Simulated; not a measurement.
# SrBi2O5Br, r2SCAN: a self-consistent calculation at fixed positions

Program: an electronic-structure code (development build), plane waves with its own PAW datasets. The cell is a crystal's, with a point defect. It was generated, and needn't be a real material.

## Input

Lengths are in Å, energies in eV and positions fractional. Keys for the starting density, mixing and convergence are left out.

```yaml
crystal:
  lattice:
    - [3.028983, 5.211371, 0.02484]
    - [-3.045127, 5.220692, -0.02067]
    - [0.043861, 0.00232, 5.76352]
  atoms:
    - { symbol: Sr, position: [0.999684, 0.004601, 0.996509] }
    - { symbol: Bi, position: [0.340018, 0.328992, 0.487617] }
    - { symbol: Bi, position: [0.65496, 0.679134, 0.488327] }
    - { symbol: O, position: [0.616933, 0.379911, 0.258104] }
    - { symbol: O, position: [0.009911, 0.616847, 0.274767] }
    - { symbol: O, position: [0.381048, 0.005144, 0.276148] }
    - { symbol: O, position: [0.013433, 0.359735, 0.71942] }
    - { symbol: O, position: [0.366459, 0.626535, 0.730252] }
    - { symbol: Br, position: [0.619493, 0.003795, 0.730593] }
kpoints:
  mp_grid: { grid: [4, 4, 3], shift: [0.5, 0.0, 0.5] }
magnetization:
  spin_polarized: false
scf:
  occupations: { method: fermi_dirac }
  lower_state_search: "off"
hamiltonian:
  pseudopotentials: { kind: paw }
  xc: r2scan
basis:
  ecutwfc: 500
```

## Result

- Free energy: -34007.0928 eV per cell, -3778.5659 eV per atom (its zero depends on the PAW datasets)
- Energy extrapolated to zero smearing: -34007.0327 eV per cell
- Valence electrons: 77
- k-points at the start of the run: 24
- Spin: not polarised

Electrons near each atom are the smooth valence density's integral over a sphere (radii in Å: Sr 1.40, Bi 1.40, O 0.95, Br 1.40). The spheres may overlap, only waves up to 11 Å⁻¹ are summed, and the values aren't ionic charges.

| Atom | Electrons |
|---|---|
| Sr 1 | 7.93 |
| Bi 2 | 12.82 |
| Bi 3 | 12.80 |
| O 4 | 5.52 |
| O 5 | 5.52 |
| O 6 | 5.59 |
| O 7 | 5.50 |
| O 8 | 5.51 |
| Br 9 | 6.57 |

Long-wave Fourier components of the smooth valence density, as its integral over the cell times exp(-iG·r), in electrons:

| h k l | d, Å | Re | Im |
|---|---|---|---|
| 0 0 1 | 5.763 | -20.9 | -1.95 |
| 0 1 0 | 5.256 | -8.32 | -0.65 |
| 1 0 0 | 5.242 | -9.96 | -1.74 |
| 1 1 0 | 5.216 | -8.70 | 0.16 |
| 0 1 -1 | 3.908 | 15.1 | -0.92 |
| 1 0 1 | 3.904 | 17.5 | 2.88 |
| 1 1 1 | 3.869 | 17.8 | 1.92 |
| 1 1 -1 | 3.866 | 15.7 | -1.69 |
| 0 1 1 | 3.859 | 15.1 | -0.03 |
| 1 0 -1 | 3.852 | 15.1 | -1.30 |
| 1 -1 0 | 3.037 | 8.83 | 0.45 |
| 1 2 0 | 3.022 | 7.89 | -1.68 |
| 2 1 0 | 3.014 | 8.21 | 1.49 |
| 0 0 2 | 2.881 | -4.15 | 2.19 |

This state isn't known to be the ground state.
